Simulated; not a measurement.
# YbErCl2O4H4, PBE: a self-consistent calculation at fixed positions

Program: an electronic-structure code (development build), plane waves with its own PAW datasets. The cell is a crystal's, with a point defect. It was generated, and needn't be a real material.

## Input

Lengths are in Å, energies in eV and positions fractional. Keys for the starting density, mixing and convergence are left out.

```yaml
crystal:
  lattice:
    - [6.373397, 0.020053, 0.023775]
    - [0.011454, 3.560074, -0.038241]
    - [-1.768306, -0.074038, 6.327119]
  atoms:
    - { symbol: Yb, position: [0.281911, 0.264114, 0.10416] }
    - { symbol: Er, position: [0.716386, 0.754999, 0.895932] }
    - { symbol: Cl, position: [0.235074, 0.756314, 0.420186] }
    - { symbol: Cl, position: [0.777444, 0.250935, 0.578226] }
    - { symbol: O, position: [0.099082, 0.747711, 0.906862] }
    - { symbol: O, position: [0.892987, 0.23493, 0.092755] }
    - { symbol: H, position: [0.13071, 0.760271, 0.768703] }
    - { symbol: H, position: [0.867547, 0.250625, 0.2442] }
    - { symbol: O, position: [0.540457, 0.749224, 0.156075] }
    - { symbol: O, position: [0.462214, 0.257065, 0.851149] }
    - { symbol: H, position: [0.655029, 0.745628, 0.304321] }
    - { symbol: H, position: [0.360043, 0.246044, 0.698458] }
kpoints:
  mp_grid: { grid: [3, 5, 3], shift: [0.5, 0.0, 0.5] }
magnetization:
  spin_polarized: false
scf:
  occupations: { method: fermi_dirac }
  lower_state_search: "off"
hamiltonian:
  pseudopotentials: { kind: paw }
  xc: pbe
basis:
  ecutwfc: 420
```

## Result

- Free energy: -30384.7771 eV per cell, -2532.0648 eV per atom (its zero depends on the PAW datasets)
- Energy extrapolated to zero smearing: -30384.3166 eV per cell
- Valence electrons: 88
- k-points at the start of the run: 23
- Spin: not polarised

Electrons near each atom are the smooth valence density's integral over a sphere (radii in Å: Yb 1.40, Er 1.40, Cl 1.28, O 0.95, H 0.66). The spheres may overlap, only waves up to 11 Å⁻¹ are summed, and the values aren't ionic charges.

| Atom | Electrons |
|---|---|
| Yb 1 | 21.99 |
| Er 2 | 19.96 |
| Cl 3 | 6.24 |
| Cl 4 | 6.23 |
| O 5 | 5.86 |
| O 6 | 5.80 |
| H 7 | 1.01 |
| H 8 | 0.86 |
| O 9 | 5.80 |
| O 10 | 5.82 |
| H 11 | 0.86 |
| H 12 | 0.88 |

Long-wave Fourier components of the smooth valence density, as its integral over the cell times exp(-iG·r), in electrons:

| h k l | d, Å | Re | Im |
|---|---|---|---|
| 0 0 1 | 6.333 | 37.5 | -1.42 |
| 1 0 0 | 6.145 | -8.51 | -1.69 |
| 1 0 -1 | 5.145 | 14.3 | -1.93 |
| 1 0 1 | 3.920 | -23.6 | -0.91 |
| 0 1 0 | 3.559 | -0.75 | -1.83 |
| 1 0 -2 | 3.179 | 21.4 | -0.53 |
| 0 0 2 | 3.166 | 11.1 | -1.52 |
| 0 1 -1 | 3.132 | 12.4 | -2.27 |
| 2 0 -1 | 3.107 | -17.9 | -1.64 |
| 1 1 0 | 3.080 | -19.3 | 2.19 |
| 1 -1 0 | 3.079 | 20.7 | 1.88 |
| 0 1 1 | 3.075 | -13.8 | -0.83 |
| 2 0 0 | 3.072 | -25.4 | 0.97 |
| 1 1 -1 | 2.952 | -18.1 | 1.82 |

This state isn't known to be the ground state.
